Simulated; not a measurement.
# F6TiBe2K, PBE0: a self-consistent calculation at fixed positions

Program: an electronic-structure code (development build), plane waves with its own PAW datasets. The cell is a known structure type with other elements put in, at an estimated volume. It was generated, and needn't be a real material.

## Input

Lengths are in Å, energies in eV and positions fractional. Keys for the starting density, mixing and convergence are left out.

```yaml
crystal:
  lattice:
    - [0.0, 3.893765, 3.893765]
    - [3.893765, 0.0, 3.893765]
    - [3.893765, 3.893765, 0.0]
  atoms:
    - { symbol: F, position: [0.7807, 0.2193, 0.2193] }
    - { symbol: F, position: [0.2193, 0.7807, 0.2193] }
    - { symbol: F, position: [0.2193, 0.7807, 0.7807] }
    - { symbol: F, position: [0.7807, 0.2193, 0.7807] }
    - { symbol: F, position: [0.2193, 0.2193, 0.7807] }
    - { symbol: F, position: [0.7807, 0.7807, 0.2193] }
    - { symbol: Ti, position: [0.0, 0.0, 0.0] }
    - { symbol: Be, position: [0.25, 0.25, 0.25] }
    - { symbol: Be, position: [0.75, 0.75, 0.75] }
    - { symbol: K, position: [0.5, 0.5, 0.5] }
kpoints:
  mp_grid: { grid: [2, 2, 2], shift: [0, 0, 0] }
magnetization:
  spin_polarized: false
scf:
  occupations: { method: fermi_dirac, width: 0.0111 }
hamiltonian:
  pseudopotentials: { kind: paw }
  xc: pbe0
basis:
  ecutwfc: 420
```

## Result

The hybrid ran on the mesh above. Its free energy and density were then corrected to a 4×4×4 mesh, by adding the change that a PBE run showed between the two meshes.

- Free energy: -9070.1754 eV per cell, -907.0175 eV per atom (its zero depends on the PAW datasets)
- Valence electrons: 67
- k-points at the start of the run: 3
- Spin: not polarised

Electrons near each atom are the smooth valence density's integral over a sphere (radii in Å: F 0.96, Ti 1.40, Be 1.31, K 1.40). The spheres may overlap, only waves up to 11 Å⁻¹ are summed, and the values aren't ionic charges.

| Atom | Electrons |
|---|---|
| F 1 | 6.88 |
| F 2 | 6.88 |
| F 3 | 6.88 |
| F 4 | 6.88 |
| F 5 | 6.88 |
| F 6 | 6.88 |
| Ti 7 | 15.47 |
| Be 8 | 1.02 |
| Be 9 | 1.02 |
| K 10 | 8.39 |

Long-wave Fourier components of the smooth valence density, as its integral over the cell times exp(-iG·r), in electrons:

| h k l | d, Å | Re | Im |
|---|---|---|---|
| 1 1 1 | 4.496 | 9.57 | 0.00 |
| 0 1 0 | 4.496 | 9.57 | 0.00 |
| 1 0 0 | 4.496 | 9.57 | 0.00 |
| 0 0 1 | 4.496 | 9.57 | 0.00 |
| 0 1 1 | 3.894 | 26.3 | 0.00 |
| 1 0 1 | 3.894 | 26.3 | 0.00 |
| 1 1 0 | 3.894 | 26.3 | 0.00 |
| 1 1 2 | 2.753 | 2.96 | 0.00 |
| 1 2 1 | 2.753 | 2.96 | 0.00 |
| 1 -1 0 | 2.753 | 2.96 | 0.00 |
| 2 1 1 | 2.753 | 2.96 | 0.00 |
| 0 1 -1 | 2.753 | 2.96 | 0.00 |
| 1 0 -1 | 2.753 | 2.96 | 0.00 |
| 0 2 1 | 2.348 | 0.32 | 0.00 |

This state isn't known to be the ground state.
